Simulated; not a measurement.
# Ni4Ga4Er4, PBE: a self-consistent calculation at fixed positions

Program: an electronic-structure code (development build), plane waves with its own PAW datasets. The cell is a known structure type with other elements put in, then strained and with its atoms displaced. It was generated, and needn't be a real material.

## Input

Lengths are in Å, energies in eV and positions fractional. Keys for the starting density, mixing and convergence are left out.

```yaml
crystal:
  lattice:
    - [7.178783, -0.055692, 0.070653]
    - [-0.034742, 4.36533, -0.026687]
    - [0.070724, -0.042822, 7.26083]
  atoms:
    - { symbol: Ni, position: [0.795486, 0.2376, 0.605298] }
    - { symbol: Ni, position: [0.700531, 0.738758, 0.106496] }
    - { symbol: Ni, position: [0.288762, 0.246748, 0.891785] }
    - { symbol: Ni, position: [0.198348, 0.770248, 0.395057] }
    - { symbol: Ga, position: [0.179601, 0.233699, 0.578331] }
    - { symbol: Ga, position: [0.324824, 0.754247, 0.067032] }
    - { symbol: Ga, position: [0.67621, 0.259508, 0.923264] }
    - { symbol: Ga, position: [0.826564, 0.795659, 0.430897] }
    - { symbol: Er, position: [0.006626, 0.256719, 0.176169] }
    - { symbol: Er, position: [0.487532, 0.742719, 0.681748] }
    - { symbol: Er, position: [0.508711, 0.254401, 0.307267] }
    - { symbol: Er, position: [0.97626, 0.758419, 0.82543] }
kpoints:
  mp_grid: { grid: [3, 4, 3], shift: [0.0, 0.0, 0.5] }
magnetization:
  spin_polarized: false
scf:
  occupations: { method: fermi_dirac }
  lower_state_search: "off"
hamiltonian:
  pseudopotentials: { kind: paw }
  xc: pbe
basis:
  ecutwfc: 420
```

## Result

- Free energy: -86841.7111 eV per cell, -7236.8093 eV per atom (its zero depends on the PAW datasets)
- Energy extrapolated to zero smearing: -86840.5601 eV per cell
- Valence electrons: 212
- k-points at the start of the run: 19
- Spin: not polarised

Electrons near each atom are the smooth valence density's integral over a sphere (radii in Å: Ni 1.38, Ga 1.40, Er 1.40). The spheres may overlap, only waves up to 11 Å⁻¹ are summed, and the values aren't ionic charges.

| Atom | Electrons |
|---|---|
| Ni 1 | 17.61 |
| Ni 2 | 17.61 |
| Ni 3 | 17.62 |
| Ni 4 | 17.56 |
| Ga 5 | 12.13 |
| Ga 6 | 12.13 |
| Ga 7 | 12.16 |
| Ga 8 | 12.15 |
| Er 9 | 20.03 |
| Er 10 | 20.01 |
| Er 11 | 20.02 |
| Er 12 | 20.04 |

Long-wave Fourier components of the smooth valence density, as the integral over the cell of the density times exp(-iG·r), in electrons:

| h k l | d, Å | Re | Im |
|---|---|---|---|
| 0 0 1 | 7.259 | 2.57 | 0.84 |
| 1 0 0 | 7.177 | 0.66 | 1.39 |
| 1 0 1 | 5.154 | -1.95 | 0.95 |
| 1 0 -1 | 5.055 | -1.70 | 0.22 |
| 0 1 0 | 4.365 | 5.13 | -0.50 |
| 0 1 -1 | 3.760 | -1.14 | -0.88 |
| 1 -1 0 | 3.755 | 5.41 | -0.52 |
| 0 1 1 | 3.721 | -11.3 | -0.01 |
| 1 1 0 | 3.704 | 3.52 | -1.42 |
| 0 0 2 | 3.630 | -3.93 | -1.28 |
| 2 0 0 | 3.588 | -9.69 | 2.08 |
| 1 -1 1 | 3.363 | 10.2 | 0.51 |
| 1 -1 -1 | 3.308 | 14.4 | -4.37 |
| 1 1 1 | 3.299 | -16.1 | -3.51 |

This state isn't known to be the ground state. Spin polarisation was switched off, and a magnetic state may lie much lower.
